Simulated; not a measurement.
# Sm3Pd3Tl3, PBE: a self-consistent calculation at fixed positions

Program: an electronic-structure code (development build), plane waves with its own PAW datasets. The cell is strained, with displaced atoms. It was generated, and needn't be a real material.

## Input

Lengths are in Å, energies in eV and positions fractional. Keys for the starting density, mixing and convergence are left out.

```yaml
crystal:
  lattice:
    - [7.845295, -0.339069, 0.074587]
    - [-4.21629, 6.836365, -0.181967]
    - [0.0368, -0.082423, 3.930523]
  atoms:
    - { symbol: Sm, position: [0.585491, 0.997394, 0.514664] }
    - { symbol: Sm, position: [0.415828, 0.404246, 0.482929] }
    - { symbol: Sm, position: [0.018825, 0.598298, 0.511628] }
    - { symbol: Pd, position: [0.004774, 0.004253, 0.495061] }
    - { symbol: Tl, position: [0.243885, 0.006605, 0.00674] }
    - { symbol: Tl, position: [0.734442, 0.740339, 0.007756] }
    - { symbol: Tl, position: [0.002364, 0.246899, 0.992009] }
    - { symbol: Pd, position: [0.32756, 0.670342, 0.000787] }
    - { symbol: Pd, position: [0.657828, 0.333407, 0.97714] }
kpoints:
  mp_grid: { grid: [3, 3, 5], shift: [0.5, 0.5, 0.0] }
magnetization:
  spin_polarized: true
scf:
  occupations: { method: fermi_dirac }
hamiltonian:
  pseudopotentials: { kind: paw }
  xc: pbe
basis:
  ecutwfc: 420
```

## Result

- Free energy: -79989.4773 eV per cell, -8887.7197 eV per atom (its zero depends on the PAW datasets)
- Energy extrapolated to zero smearing: -79989.0819 eV per cell
- Valence electrons: 141
- k-points at the start of the run: 23
- Spin: collinear
- Total spin moment of the cell: about 17.5 μB

Electrons near each atom are the smooth valence density's integral over a sphere (radii in Å: Sm 1.40, Pd 1.40, Tl 1.40). The spheres may overlap, only waves up to 11 Å⁻¹ are summed, and the values aren't ionic charges. The spin moments are the program's own, from other spheres that don't overlap.

| Atom | Electrons | Spin moment, μB |
|---|---|---|
| Sm 1 | 13.78 | 5.58 |
| Sm 2 | 13.80 | 5.57 |
| Sm 3 | 13.78 | 5.56 |
| Pd 4 | 17.45 | -0.01 |
| Tl 5 | 11.49 | 0.00 |
| Tl 6 | 11.45 | 0.00 |
| Tl 7 | 11.44 | 0.00 |
| Pd 8 | 17.35 | -0.04 |
| Pd 9 | 17.32 | -0.05 |

Long-wave Fourier components of the smooth valence density, as its integral over the cell times exp(-iG·r), in electrons:

| h k l | d, Å | Re | Im |
|---|---|---|---|
| 1 -1 0 | 7.011 | 2.47 | -0.93 |
| 0 1 0 | 6.644 | 2.28 | -0.33 |
| 1 0 0 | 6.499 | 0.26 | -2.98 |
| 1 -2 0 | 4.006 | 20.9 | 7.63 |
| 0 0 1 | 3.927 | 7.75 | 1.76 |
| 2 -1 0 | 3.911 | 17.1 | 0.51 |
| 1 1 0 | 3.719 | 19.7 | 3.54 |
| 2 -2 0 | 3.506 | 12.0 | -3.71 |
| 1 -1 1 | 3.481 | -9.05 | -4.11 |
| 0 1 -1 | 3.444 | -13.0 | 0.37 |
| 1 -1 -1 | 3.375 | -10.5 | 3.97 |
| 1 0 -1 | 3.372 | -8.86 | 0.73 |
| 1 0 1 | 3.351 | -13.7 | 0.46 |
| 0 2 0 | 3.322 | 7.97 | -2.04 |

This state isn't known to be the ground state. An open f shell has many self-consistent states, and a run often ends in a higher one.
